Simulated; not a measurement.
# Ce4Pd4Pb2, PBE +U: a self-consistent calculation at fixed positions

Program: an electronic-structure code (development build), plane waves with its own PAW datasets. The cell is strained, with displaced atoms. It was generated, and needn't be a real material.

## Input

Lengths are in Å, energies in eV and positions fractional. Keys for the starting density, mixing and convergence are left out.

```yaml
crystal:
  lattice:
    - [7.968145, -0.001918, 0.003427]
    - [-0.001918, 7.97352, -0.00135]
    - [0.001675, -0.00066, 3.89572]
  atoms:
    - { symbol: Ce, position: [0.200373, 0.674852, 0.491801], spin: 1.0 }
    - { symbol: Ce, position: [0.309009, 0.1807, 0.542599], spin: 1.0 }
    - { symbol: Ce, position: [0.797622, 0.331272, 0.499768], spin: 1.0 }
    - { symbol: Ce, position: [0.690446, 0.821852, 0.457736], spin: 1.0 }
    - { symbol: Pd, position: [0.35566, 0.868094, 0.061787], spin: 1.0 }
    - { symbol: Pd, position: [0.132443, 0.36466, 0.990155], spin: 1.0 }
    - { symbol: Pd, position: [0.643201, 0.126532, 0.018969], spin: 1.0 }
    - { symbol: Pd, position: [0.880243, 0.601552, 0.973126], spin: 1.0 }
    - { symbol: Pb, position: [0.026069, 0.01321, 0.984887] }
    - { symbol: Pb, position: [0.500399, 0.513396, 0.036308] }
kpoints:
  mp_grid: { grid: [3, 3, 5], shift: [0.0, 0.0, 0.5] }
magnetization:
  spin_polarized: true
scf:
  occupations: { method: fermi_dirac }
hamiltonian:
  pseudopotentials: { kind: paw }
  xc: pbe
  hubbard:
    projectors: all-electron-ortho-atomic
    sites: [{ species: Ce, l: f, u_eff: 2.65 }]
basis:
  ecutwfc: 420
```

## Result

- Free energy: -78011.1817 eV per cell, -7801.1182 eV per atom (its zero depends on the PAW datasets)
- Energy extrapolated to zero smearing: -78011.0902 eV per cell
- Valence electrons: 148
- k-points at the start of the run: 23
- Spin: collinear
- Total spin moment of the cell: about 4.3 μB

Electrons near each atom are the smooth valence density's integral over a sphere (radii in Å: Ce 1.40, Pd 1.40, Pb 1.40). The spheres may overlap, only waves up to 11 Å⁻¹ are summed, and the values aren't ionic charges. The spin moments are the program's own, from other spheres that don't overlap.

| Atom | Electrons | Spin moment, μB |
|---|---|---|
| Ce 1 | 9.42 | 0.96 |
| Ce 2 | 9.39 | 0.97 |
| Ce 3 | 9.39 | 0.97 |
| Ce 4 | 9.31 | 1.00 |
| Pd 5 | 17.40 | -0.01 |
| Pd 6 | 17.38 | -0.01 |
| Pd 7 | 17.32 | -0.01 |
| Pd 8 | 17.32 | -0.01 |
| Pb 9 | 12.12 | 0.00 |
| Pb 10 | 12.13 | 0.00 |

Long-wave Fourier components of the smooth valence density, as its integral over the cell times exp(-iG·r), in electrons:

| h k l | d, Å | Re | Im |
|---|---|---|---|
| 0 1 0 | 7.973 | -2.35 | -2.12 |
| 1 0 0 | 7.968 | 1.33 | -3.03 |
| 1 -1 0 | 5.638 | -15.0 | 0.24 |
| 1 1 0 | 5.635 | -9.69 | -5.85 |
| 0 2 0 | 3.987 | 3.74 | -2.40 |
| 2 0 0 | 3.984 | -9.18 | -3.31 |
| 0 0 1 | 3.896 | 46.9 | -5.29 |
| 1 -2 0 | 3.566 | -17.6 | 4.02 |
| 1 2 0 | 3.565 | 23.9 | 3.43 |
| 2 -1 0 | 3.565 | 19.6 | -6.52 |
| 2 1 0 | 3.563 | -27.0 | -3.81 |
| 1 0 1 | 3.501 | 2.44 | 7.29 |
| 0 1 -1 | 3.501 | -5.94 | 1.27 |
| 0 1 1 | 3.500 | 4.25 | -6.34 |

This state isn't known to be the ground state. An open f shell has many self-consistent states, and a run often ends in a higher one.
